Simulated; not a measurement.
# TiSe2Li, r2SCAN: a self-consistent calculation at fixed positions

Program: an electronic-structure code (development build), plane waves with its own PAW datasets. The cell is a known structure type with other elements put in, then strained and with its atoms displaced. It was generated, and needn't be a real material.

## Input

Lengths are in Å, energies in eV and positions fractional. Keys for the starting density, mixing and convergence are left out.

```yaml
crystal:
  lattice:
    - [1.879948, 3.060034, 0.022385]
    - [-1.795327, 3.011178, -0.009846]
    - [0.05766, 0.012951, 6.816665]
  atoms:
    - { symbol: Ti, position: [0.022871, 0.007723, 0.984757] }
    - { symbol: Se, position: [0.335494, 0.315505, 0.227581] }
    - { symbol: Se, position: [0.64072, 0.650481, 0.758086] }
    - { symbol: Li, position: [0.941496, 0.044752, 0.501766] }
kpoints:
  mp_grid: { grid: [6, 6, 3], shift: [0.0, 0.5, 0.0] }
magnetization:
  spin_polarized: false
scf:
  occupations: { method: fermi_dirac }
  lower_state_search: "off"
hamiltonian:
  pseudopotentials: { kind: paw }
  xc: r2scan
basis:
  ecutwfc: 500
```

## Result

- Free energy: -13671.1634 eV per cell, -3417.7908 eV per atom (its zero depends on the PAW datasets)
- Energy extrapolated to zero smearing: -13671.1246 eV per cell
- Valence electrons: 47
- k-points at the start of the run: 54
- Spin: not polarised

Electrons near each atom are the smooth valence density's integral over a sphere (radii in Å: Ti 1.40, Se 1.40, Li 1.40). The spheres may overlap, only waves up to 11 Å⁻¹ are summed, and the values aren't ionic charges.

| Atom | Electrons |
|---|---|
| Ti 1 | 10.84 |
| Se 2 | 15.17 |
| Se 3 | 15.25 |
| Li 4 | 2.61 |

Long-wave Fourier components of the smooth valence density, as the integral over the cell of the density times exp(-iG·r), in electrons:

| h k l | d, Å | Re | Im |
|---|---|---|---|
| 0 0 1 | 6.816 | 10.8 | 1.16 |
| 0 0 2 | 3.408 | -13.4 | -0.64 |
| 1 0 0 | 3.182 | -3.75 | -1.38 |
| 0 1 0 | 3.106 | -1.80 | -2.07 |
| 1 1 0 | 3.035 | -0.23 | -2.97 |
| 1 0 1 | 2.901 | -13.1 | -3.22 |
| 1 0 -1 | 2.865 | 21.2 | -1.87 |
| 0 1 -1 | 2.840 | 22.3 | 0.55 |
| 0 1 1 | 2.813 | -13.7 | -2.06 |
| 1 1 1 | 2.776 | 22.3 | 3.20 |
| 1 1 -1 | 2.769 | -14.5 | -4.78 |
| 1 0 2 | 2.345 | 14.5 | 1.99 |
| 0 1 -2 | 2.310 | 18.7 | -1.58 |
| 1 0 -2 | 2.306 | 19.6 | -1.45 |

This state isn't known to be the ground state.
